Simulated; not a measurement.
# LaPd2Si2, PBE +U: a self-consistent calculation at fixed positions

Program: an electronic-structure code (development build), plane waves with its own PAW datasets. The cell is strained, with displaced atoms. It was generated, and needn't be a real material.

## Input

Lengths are in Å, energies in eV and positions fractional. Keys for the starting density, mixing and convergence are left out.

```yaml
crystal:
  lattice:
    - [-0.078552, 4.350445, 0.045101]
    - [4.354408, -0.078552, -0.247046]
    - [2.422785, 2.083942, -4.989304]
  atoms:
    - { symbol: La, position: [0.032582, 0.970884, 0.041224] }
    - { symbol: Pd, position: [0.799684, 0.216503, 0.539889] }
    - { symbol: Pd, position: [0.284576, 0.798068, 0.416774] }
    - { symbol: Si, position: [0.352494, 0.314577, 0.269348] }
    - { symbol: Si, position: [0.590621, 0.630818, 0.760146] }
kpoints:
  mp_grid: { grid: [5, 5, 4], shift: [0.5, 0.5, 0.5] }
magnetization:
  spin_polarized: false
scf:
  occupations: { method: cold, width: 0.1132 }
  lower_state_search: "off"
hamiltonian:
  pseudopotentials: { kind: paw }
  xc: pbe
  hubbard:
    projectors: all-electron-ortho-atomic
    sites: [{ species: La, l: f, u_eff: 5.32 }]
basis:
  ecutwfc: 420
```

## Result

- Free energy: -21469.0559 eV per cell, -4293.8112 eV per atom (its zero depends on the PAW datasets)
- Energy extrapolated to zero smearing: -21469.0548 eV per cell
- Valence electrons: 55
- k-points at the start of the run: 50
- Spin: not polarised

Electrons near each atom are the smooth valence density's integral over a sphere (radii in Å: La 1.40, Pd 1.40, Si 1.40). The spheres may overlap, only waves up to 11 Å⁻¹ are summed, and the values aren't ionic charges.

| Atom | Electrons |
|---|---|
| La 1 | 8.30 |
| Pd 2 | 17.59 |
| Pd 3 | 17.80 |
| Si 4 | 4.37 |
| Si 5 | 3.51 |

Eigenvalues of the Hubbard occupation matrices (for one spin):

- La 1 4f: 0.01 0.01 0.01 0.01 0.01 0.01 0.01

Long-wave Fourier components of the smooth valence density, as the integral over the cell of the density times exp(-iG·r), in electrons:

| h k l | d, Å | Re | Im |
|---|---|---|---|
| 0 0 1 | 4.864 | -20.9 | -5.65 |
| 0 1 1 | 4.136 | 6.41 | -0.41 |
| 1 0 0 | 3.996 | 4.23 | -2.09 |
| 1 0 1 | 3.943 | -8.95 | -1.37 |
| 0 1 0 | 3.799 | 10.5 | 0.34 |
| 1 -1 0 | 3.122 | -16.1 | 3.40 |
| 1 1 1 | 3.017 | -16.8 | 3.54 |
| 0 1 2 | 2.751 | -6.29 | -3.53 |
| 1 -1 -1 | 2.749 | 23.9 | -7.88 |
| 1 1 2 | 2.644 | 20.4 | -2.25 |
| 1 0 -1 | 2.622 | 10.3 | -2.30 |
| 1 0 2 | 2.577 | 18.0 | -1.77 |
| 1 -1 1 | 2.521 | 17.1 | -2.85 |
| 1 1 0 | 2.490 | 20.7 | -5.99 |

This state isn't known to be the ground state.
